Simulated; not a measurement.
# Au2Lu2, PBE: a self-consistent calculation at fixed positions

Program: an electronic-structure code (development build), plane waves with its own PAW datasets. The cell is a slab in vacuum. It was generated, and needn't be a real material.

## Input

Lengths are in Å, energies in eV and positions fractional. Keys for the starting density, mixing and convergence are left out.

```yaml
crystal:
  lattice:
    - [3.432191, 0.0, 0.0]
    - [-0.001229, -3.456542, 0.0]
    - [0.0, 0.0, 21.80320998]
  atoms:
    - { symbol: Au, position: [0.996707, 0.022255, 0.45709402] }
    - { symbol: Au, position: [0.091828, 0.035857, 0.61014915] }
    - { symbol: Lu, position: [0.477675, 0.6049, 0.38985085] }
    - { symbol: Lu, position: [0.472484, 0.551403, 0.5403417] }
kpoints:
  mp_grid: { grid: [5, 5, 1], shift: [0.5, 0.0, 0.0] }
magnetization:
  spin_polarized: false
scf:
  occupations: { method: fermi_dirac, width: 0.0509 }
  lower_state_search: "off"
hamiltonian:
  pseudopotentials: { kind: paw }
  xc: pbe
efield:
  axis: 3
  dipole_correction: true
  amplitude: -0.27
basis:
  ecutwfc: 420
```

## Result

- Free energy: -55764.2778 eV per cell, -13941.0694 eV per atom (its zero depends on the PAW datasets)
- Energy extrapolated to zero smearing: -55764.2591 eV per cell
- Valence electrons: 88
- k-points at the start of the run: 13
- Spin: not polarised

Electrons near each atom are the smooth valence density's integral over a sphere (radii in Å: Au 1.40, Lu 1.40). The spheres may overlap, only waves up to 11 Å⁻¹ are summed, and the values aren't ionic charges.

| Atom | Electrons |
|---|---|
| Au 1 | 18.09 |
| Au 2 | 17.89 |
| Lu 3 | 22.96 |
| Lu 4 | 23.03 |

Long-wave Fourier components of the smooth valence density, as its integral over the cell times exp(-iG·r), in electrons:

| h k l | d, Å | Re | Im |
|---|---|---|---|
| 0 0 1 | 21.803 | -75.7 | -2.55 |
| 0 0 2 | 10.902 | 44.6 | 3.38 |
| 0 0 3 | 7.268 | -9.20 | -1.72 |
| 0 0 4 | 5.451 | -16.2 | -2.01 |
| 0 0 5 | 4.361 | 24.3 | 6.51 |
| 0 0 6 | 3.634 | -17.2 | -10.1 |
| 0 1 0 | 3.457 | -6.29 | 12.4 |
| 1 0 0 | 3.432 | -12.4 | -12.6 |
| 0 1 1 | 3.414 | 12.9 | -0.91 |
| 0 1 -1 | 3.414 | -1.18 | -19.8 |
| 1 0 1 | 3.390 | 14.4 | 20.6 |
| 1 0 -1 | 3.390 | 6.89 | -0.10 |
| 0 1 2 | 3.295 | -14.5 | -6.20 |
| 0 1 -2 | 3.295 | 5.32 | 16.4 |

This state isn't known to be the ground state.
